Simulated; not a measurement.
# CH4, a composed functional: a self-consistent calculation at fixed positions

Program: an electronic-structure code (development build), plane waves with its own PAW datasets. The system is an isolated atom, molecule or cluster in a periodic box.

## Input

Lengths are in Å, energies in eV and positions fractional. Keys for the starting density, mixing and convergence are left out.

```yaml
crystal:
  lattice:
    - [10.351674, 0.0, 0.0]
    - [0.0, 10.346622, 0.0]
    - [0.0, 0.0, 10.389053]
  atoms:
    - { symbol: C, position: [0.491715525, 0.492791733, 0.474146974] }
    - { symbol: H, position: [0.509102029, 0.513618909, 0.580616013] }
    - { symbol: H, position: [0.420898335, 0.421103845, 0.473278349] }
    - { symbol: H, position: [0.469469979, 0.578896155, 0.419383987] }
    - { symbol: H, position: [0.579101665, 0.450709212, 0.431815042] }
kpoints:
  mp_grid: { grid: [1, 1, 1], shift: [0, 0, 0] }
magnetization:
  spin_polarized: false
scf:
  occupations: { method: fixed }
hamiltonian:
  pseudopotentials: { kind: paw }
  xc: { exchange: pbesol, correlation: pbesol, exx: { coeff: 0.16 } }
basis:
  ecutwfc: 420
```

## Result

- Free energy: -311.5071 eV per cell, -62.3014 eV per atom (its zero depends on the PAW datasets)
- Valence electrons: 8
- k-points at the start of the run: 1
- Spin: not polarised

Electrons near each atom are the smooth valence density's integral over a sphere (radii in Å: C 1.06, H 0.66). The spheres may overlap, only waves up to 11 Å⁻¹ are summed, and the values aren't ionic charges.

| Atom | Electrons |
|---|---|
| C 1 | 4.60 |
| H 2 | 0.81 |
| H 3 | 0.93 |
| H 4 | 0.87 |
| H 5 | 0.86 |

Long-wave Fourier components of the smooth valence density, as its integral over the cell times exp(-iG·r), in electrons:

| h k l | d, Å | Re | Im |
|---|---|---|---|
| 0 0 1 | 10.389 | -7.30 | -1.17 |
| 1 0 0 | 10.352 | -7.42 | -0.33 |
| 0 1 0 | 10.347 | -7.41 | -0.38 |
| 1 0 1 | 7.333 | 6.74 | 1.39 |
| 1 0 -1 | 7.333 | 6.82 | -0.74 |
| 0 1 1 | 7.331 | 6.72 | 1.44 |
| 0 1 -1 | 7.331 | 6.81 | -0.66 |
| 1 1 0 | 7.318 | 6.88 | 0.56 |
| 1 -1 0 | 7.318 | 6.89 | -0.03 |
| 1 1 1 | 5.983 | -6.22 | -1.58 |
| 1 1 -1 | 5.983 | -6.34 | 0.42 |
| 1 -1 1 | 5.983 | -6.31 | -0.86 |
| 1 -1 -1 | 5.983 | -6.31 | 0.94 |
| 0 0 2 | 5.194 | 5.53 | 1.99 |

This state isn't known to be the ground state.
